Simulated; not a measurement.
# SnLi2Au, PBE: a self-consistent calculation at fixed positions

Program: an electronic-structure code (development build), plane waves with its own PAW datasets. The cell is a known structure type with other elements put in, at an estimated volume. It was generated, and needn't be a real material.

## Input

Lengths are in Å, energies in eV and positions fractional. Keys for the starting density, mixing and convergence are left out.

```yaml
crystal:
  lattice:
    - [0.0, 3.254764, 3.254764]
    - [3.254764, 0.0, 3.254764]
    - [3.254764, 3.254764, 0.0]
  atoms:
    - { symbol: Sn, position: [0.0, 0.0, 0.0] }
    - { symbol: Li, position: [0.25, 0.25, 0.25] }
    - { symbol: Li, position: [0.5, 0.5, 0.5] }
    - { symbol: Au, position: [0.75, 0.75, 0.75] }
kpoints:
  mp_grid: { grid: [5, 5, 5], shift: [0.0, 0.0, 0.0] }
magnetization:
  spin_polarized: false
scf:
  occupations: { method: cold, width: 0.1802 }
  lower_state_search: "off"
hamiltonian:
  pseudopotentials: { kind: paw }
  xc: pbe
basis:
  ecutwfc: 420
```

## Result

- Free energy: -19585.0909 eV per cell, -4896.2727 eV per atom (its zero depends on the PAW datasets)
- Energy extrapolated to zero smearing: -19585.0903 eV per cell
- Valence electrons: 39
- k-points at the start of the run: 10
- Spin: not polarised

Electrons near each atom are the smooth valence density's integral over a sphere (radii in Å: Sn 1.40, Li 1.40, Au 1.40). The spheres may overlap, only waves up to 11 Å⁻¹ are summed, and the values aren't ionic charges.

| Atom | Electrons |
|---|---|
| Sn 1 | 12.33 |
| Li 2 | 2.72 |
| Li 3 | 2.73 |
| Au 4 | 17.90 |

Long-wave Fourier components of the smooth valence density, as its integral over the cell times exp(-iG·r), in electrons:

| h k l | d, Å | Re | Im |
|---|---|---|---|
| 0 0 1 | 3.758 | 7.55 | 11.8 |
| 0 1 0 | 3.758 | 7.55 | 11.8 |
| 1 0 0 | 3.758 | 7.55 | 11.8 |
| 1 1 1 | 3.758 | 7.55 | -11.8 |
| 0 1 1 | 3.255 | -3.79 | 0.00 |
| 1 0 1 | 3.255 | -3.79 | 0.00 |
| 1 1 0 | 3.255 | -3.79 | 0.00 |
| 0 1 -1 | 2.301 | 18.0 | 0.00 |
| 1 0 -1 | 2.301 | 18.0 | 0.00 |
| 1 1 2 | 2.301 | 18.0 | 0.00 |
| 1 2 1 | 2.301 | 18.0 | 0.00 |
| 1 -1 0 | 2.301 | 18.0 | 0.00 |
| 2 1 1 | 2.301 | 18.0 | 0.00 |
| 0 1 2 | 1.963 | 3.60 | -5.29 |

This state isn't known to be the ground state.
